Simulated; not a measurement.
# Sn4Pd4Sm4, r2SCAN: a self-consistent calculation at fixed positions

Program: an electronic-structure code (development build), plane waves with its own PAW datasets. The cell is strained, with displaced atoms. It was generated, and needn't be a real material.

## Input

Lengths are in Å, energies in eV and positions fractional. Keys for the starting density, mixing and convergence are left out.

```yaml
crystal:
  lattice:
    - [7.253898, -0.014634, -0.081487]
    - [-0.009262, 4.543591, -0.076397]
    - [-0.088385, -0.130927, 7.6421]
  atoms:
    - { symbol: Sn, position: [0.272035, 0.276999, 0.436963] }
    - { symbol: Sn, position: [0.185674, 0.717728, 0.895096] }
    - { symbol: Sn, position: [0.789337, 0.220518, 0.085457] }
    - { symbol: Sn, position: [0.696837, 0.78439, 0.611104] }
    - { symbol: Pd, position: [0.222931, 0.262124, 0.081096] }
    - { symbol: Pd, position: [0.297027, 0.741217, 0.568955] }
    - { symbol: Pd, position: [0.677132, 0.28515, 0.421762] }
    - { symbol: Pd, position: [0.844762, 0.745336, 0.883525] }
    - { symbol: Sm, position: [0.973064, 0.294267, 0.702382] }
    - { symbol: Sm, position: [0.516143, 0.749387, 0.197123] }
    - { symbol: Sm, position: [0.508028, 0.229917, 0.795269] }
    - { symbol: Sm, position: [0.001092, 0.816224, 0.272257] }
kpoints:
  mp_grid: { grid: [3, 4, 3], shift: [0.0, 0.5, 0.0] }
magnetization:
  spin_polarized: false
scf:
  occupations: { method: gaussian, width: 0.0366 }
  lower_state_search: standard
hamiltonian:
  pseudopotentials: { kind: paw }
  xc: r2scan
basis:
  ecutwfc: 500
```

## Result

- Free energy: -85116.9301 eV per cell, -7093.0775 eV per atom (its zero depends on the PAW datasets)
- Energy extrapolated to zero smearing: -85116.9233 eV per cell
- Valence electrons: 192
- k-points at the start of the run: 18
- Spin: not polarised

Electrons near each atom are the smooth valence density's integral over a sphere (radii in Å: Sn 1.40, Pd 1.40, Sm 1.40). The spheres may overlap, only waves up to 11 Å⁻¹ are summed, and the values aren't ionic charges.

| Atom | Electrons |
|---|---|
| Sn 1 | 12.67 |
| Sn 2 | 12.65 |
| Sn 3 | 12.58 |
| Sn 4 | 12.72 |
| Pd 5 | 17.44 |
| Pd 6 | 17.64 |
| Pd 7 | 17.45 |
| Pd 8 | 17.81 |
| Sm 9 | 13.92 |
| Sm 10 | 13.72 |
| Sm 11 | 13.82 |
| Sm 12 | 13.78 |

Long-wave Fourier components of the smooth valence density, as the integral over the cell of the density times exp(-iG·r), in electrons:

| h k l | d, Å | Re | Im |
|---|---|---|---|
| 0 0 1 | 7.637 | -0.92 | 6.43 |
| 1 0 0 | 7.252 | 2.02 | 0.85 |
| 1 0 -1 | 5.320 | 20.2 | -3.78 |
| 1 0 1 | 5.200 | 12.2 | 5.35 |
| 0 1 0 | 4.542 | -2.34 | -0.32 |
| 0 1 -1 | 3.963 | 11.9 | 5.35 |
| 1 -1 0 | 3.857 | -0.69 | -1.03 |
| 0 1 1 | 3.846 | -6.49 | -3.93 |
| 1 1 0 | 3.841 | 1.56 | 12.1 |
| 0 0 2 | 3.819 | 4.52 | -2.83 |
| 2 0 0 | 3.626 | -28.2 | -0.72 |
| 1 1 -1 | 3.489 | -9.05 | 16.6 |
| 1 -1 1 | 3.466 | 12.7 | -12.6 |
| 1 -1 -1 | 3.420 | 8.37 | 7.04 |

This state isn't known to be the ground state. Spin polarisation was switched off, and a magnetic state may lie much lower.
